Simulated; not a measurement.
# SeO2Gd2, a composed functional: a self-consistent calculation at fixed positions

Program: an electronic-structure code (development build), plane waves with its own PAW datasets. The cell matches entry 2310835 of the Crystallography Open Database, at 0.990 times its volume per atom.

## Input

Lengths are in Å, energies in eV and positions fractional. Keys for the starting density, mixing and convergence are left out.

```yaml
crystal:
  lattice:
    - [3.860346, 0.0, 0.0]
    - [-1.930173, 3.343162, 0.0]
    - [0.0, 0.0, 6.831607]
  atoms:
    - { symbol: Se, position: [0.0, 0.0, 0.0] }
    - { symbol: O, position: [0.3333, 0.6667, 0.62] }
    - { symbol: O, position: [0.6667, 0.3333, 0.38] }
    - { symbol: Gd, position: [0.3333, 0.6667, 0.29] }
    - { symbol: Gd, position: [0.6667, 0.3333, 0.71] }
kpoints:
  mp_grid: { grid: [5, 5, 3], shift: [0.0, 0.0, 0.0] }
magnetization:
  spin_polarized: false
scf:
  occupations: { method: gaussian, width: 0.1541 }
  lower_state_search: standard
hamiltonian:
  pseudopotentials: { kind: paw }
  xc: { exchange: r2scan, correlation: pbe }
basis:
  ecutwfc: 500
```

## Result

- Free energy: -25299.3203 eV per cell, -5059.8641 eV per atom (its zero depends on the PAW datasets)
- Energy extrapolated to zero smearing: -25299.2525 eV per cell
- Valence electrons: 64
- k-points at the start of the run: 38 (the crystal's symmetry wasn't imposed)
- Spin: not polarised

Electrons near each atom are the smooth valence density's integral over a sphere (radii in Å: Se 1.40, O 0.95, Gd 1.40). The spheres may overlap, only waves up to 11 Å⁻¹ are summed, and the values aren't ionic charges.

| Atom | Electrons |
|---|---|
| Se 1 | 15.23 |
| O 2 | 5.76 |
| O 3 | 5.76 |
| Gd 4 | 15.84 |
| Gd 5 | 15.84 |

Long-wave Fourier components of the smooth valence density, as its integral over the cell times exp(-iG·r), in electrons:

| h k l | d, Å | Re | Im |
|---|---|---|---|
| 0 0 1 | 6.832 | -1.42 | 0.00 |
| 0 0 2 | 3.416 | -7.78 | 0.00 |
| 0 1 0 | 3.343 | -4.64 | 0.00 |
| 1 0 0 | 3.343 | -4.63 | 0.00 |
| 1 -1 0 | 3.343 | -4.66 | 0.00 |
| 0 1 1 | 3.003 | 29.1 | 0.00 |
| 0 1 -1 | 3.003 | 4.85 | 0.00 |
| 1 0 1 | 3.003 | 4.84 | 0.00 |
| 1 0 -1 | 3.003 | 29.1 | 0.00 |
| 1 -1 1 | 3.003 | 29.1 | 0.00 |
| 1 -1 -1 | 3.003 | 4.88 | 0.00 |
| 0 1 2 | 2.389 | 15.8 | 0.00 |
| 0 1 -2 | 2.389 | 16.6 | 0.00 |
| 1 0 2 | 2.389 | 16.6 | 0.00 |

This state isn't known to be the ground state.
